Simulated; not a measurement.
# Te2Ni2Lu7, r2SCAN: a self-consistent calculation at fixed positions

Program: an electronic-structure code (development build), plane waves with its own PAW datasets. The cell is disordered. It was generated, and needn't be a real material.

## Input

Lengths are in Å, energies in eV and positions fractional. Keys for the starting density, mixing and convergence are left out.

```yaml
crystal:
  lattice:
    - [5.012909, -0.118251, -0.859304]
    - [1.259817, 7.33014, -0.248662]
    - [0.625057, -0.10759, 7.794352]
  atoms:
    - { symbol: Te, position: [0.978403, 0.707815, 0.726927] }
    - { symbol: Ni, position: [0.63748, 0.993964, 0.900177] }
    - { symbol: Ni, position: [0.093199, 0.514138, 0.452564] }
    - { symbol: Te, position: [0.854988, 0.373231, 0.700096] }
    - { symbol: Lu, position: [0.614585, 0.392981, 0.30862] }
    - { symbol: Lu, position: [0.075819, 0.430356, 0.062959] }
    - { symbol: Lu, position: [0.161718, 0.983045, 0.068116] }
    - { symbol: Lu, position: [0.381999, 0.195097, 0.611881] }
    - { symbol: Lu, position: [0.464683, 0.763639, 0.519154] }
    - { symbol: Lu, position: [0.900229, 0.002948, 0.429724] }
    - { symbol: Lu, position: [0.512848, 0.632661, 0.90743] }
kpoints:
  mp_grid: { grid: [4, 3, 3], shift: [0.0, 0.0, 0.0] }
magnetization:
  spin_polarized: false
scf:
  occupations: { method: fermi_dirac, width: 0.1356 }
  lower_state_search: "off"
hamiltonian:
  pseudopotentials: { kind: paw }
  xc: r2scan
basis:
  ecutwfc: 500
```

## Result

- Free energy: -128883.6003 eV per cell, -11716.6909 eV per atom (its zero depends on the PAW datasets)
- Energy extrapolated to zero smearing: -128883.2914 eV per cell
- Valence electrons: 243
- k-points at the start of the run: 19
- Spin: not polarised

Electrons near each atom are the smooth valence density's integral over a sphere (radii in Å: Te 1.40, Ni 1.38, Lu 1.40). The spheres may overlap, only waves up to 11 Å⁻¹ are summed, and the values aren't ionic charges.

| Atom | Electrons |
|---|---|
| Te 1 | 14.37 |
| Ni 2 | 17.36 |
| Ni 3 | 17.61 |
| Te 4 | 14.39 |
| Lu 5 | 22.88 |
| Lu 6 | 22.89 |
| Lu 7 | 22.74 |
| Lu 8 | 22.94 |
| Lu 9 | 22.94 |
| Lu 10 | 22.90 |
| Lu 11 | 22.99 |

Long-wave Fourier components of the smooth valence density, as the integral over the cell of the density times exp(-iG·r), in electrons:

| h k l | d, Å | Re | Im |
|---|---|---|---|
| 0 0 1 | 7.787 | -17.3 | 13.5 |
| 0 1 0 | 7.357 | -12.4 | 1.97 |
| 0 1 -1 | 5.403 | 17.7 | 2.15 |
| 0 1 1 | 5.294 | -16.5 | 11.1 |
| 1 0 0 | 5.012 | -3.03 | -3.43 |
| 1 1 0 | 4.459 | 0.40 | -11.1 |
| 1 0 -1 | 4.388 | 11.4 | 9.71 |
| 1 0 1 | 4.060 | 1.55 | -26.6 |
| 1 1 -1 | 4.025 | -4.35 | 10.6 |
| 0 0 2 | 3.894 | 51.5 | 6.66 |
| 1 -1 0 | 3.884 | -4.21 | 10.9 |
| 1 1 1 | 3.730 | -5.37 | -53.0 |
| 0 2 0 | 3.678 | 38.6 | 12.5 |
| 1 -1 -1 | 3.555 | 6.76 | 15.5 |

This state isn't known to be the ground state. Spin polarisation was switched off, and a magnetic state may lie much lower.
